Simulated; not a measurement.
# S2Nb, HSE06: a self-consistent calculation at fixed positions

Program: an electronic-structure code (development build), plane waves with its own PAW datasets. The cell is strained, with displaced atoms. It was generated, and needn't be a real material.

## Input

Lengths are in Å, energies in eV and positions fractional. Keys for the starting density, mixing and convergence are left out.

```yaml
crystal:
  lattice:
    - [3.212874, 0.000345, -0.001079]
    - [1.606137, -2.807655, -0.000354]
    - [0.004806, 0.000947, -14.324981]
  atoms:
    - { symbol: S, position: [0.268182, 0.490946, 0.607758] }
    - { symbol: S, position: [0.24179, 0.495011, 0.39508] }
    - { symbol: Nb, position: [0.915165, 0.159818, 0.498179], spin: 1.0 }
kpoints:
  mp_grid: { grid: [6, 6, 2], shift: [0, 0, 0] }
magnetization:
  spin_polarized: true
scf:
  occupations: { method: fermi_dirac, width: 0.0202 }
hamiltonian:
  pseudopotentials: { kind: paw }
  xc: hse06
basis:
  ecutwfc: 420
```

## Result

- Free energy: -6362.5991 eV per cell, -2120.8664 eV per atom (its zero depends on the PAW datasets)
- Energy extrapolated to zero smearing: -6362.5989 eV per cell
- Valence electrons: 25
- k-points at the start of the run: 40
- Spin: collinear
- Total spin moment of the cell: about 0.5 μB

Electrons near each atom are the smooth valence density's integral over a sphere (radii in Å: S 1.32, Nb 1.40). The spheres may overlap, only waves up to 11 Å⁻¹ are summed, and the values aren't ionic charges. The spin moments are the program's own, from other spheres that don't overlap.

| Atom | Electrons | Spin moment, μB |
|---|---|---|
| S 1 | 5.51 | 0.01 |
| S 2 | 5.62 | 0.01 |
| Nb 3 | 11.70 | 0.24 |

Long-wave Fourier components of the smooth valence density, as the integral over the cell of the density times exp(-iG·r), in electrons:

| h k l | d, Å | Re | Im |
|---|---|---|---|
| 0 0 1 | 14.325 | -21.6 | -0.06 |
| 0 0 2 | 7.162 | 13.7 | 0.21 |
| 0 0 3 | 4.775 | -6.09 | -0.43 |
| 0 0 4 | 3.581 | 2.05 | 0.58 |
| 0 0 5 | 2.865 | -1.62 | -0.57 |
| 0 1 0 | 2.808 | -1.35 | -5.48 |
| 1 0 0 | 2.789 | 5.19 | -1.47 |
| 1 1 0 | 2.788 | 5.46 | 1.81 |
| 0 1 -1 | 2.756 | 0.32 | 5.37 |
| 0 1 1 | 2.755 | 0.27 | 5.24 |
| 1 0 1 | 2.738 | -5.05 | 0.14 |
| 1 1 1 | 2.737 | -5.41 | -0.64 |
| 1 0 -1 | 2.737 | -5.15 | 0.72 |
| 1 1 -1 | 2.737 | -5.28 | -0.90 |

This state isn't known to be the ground state.
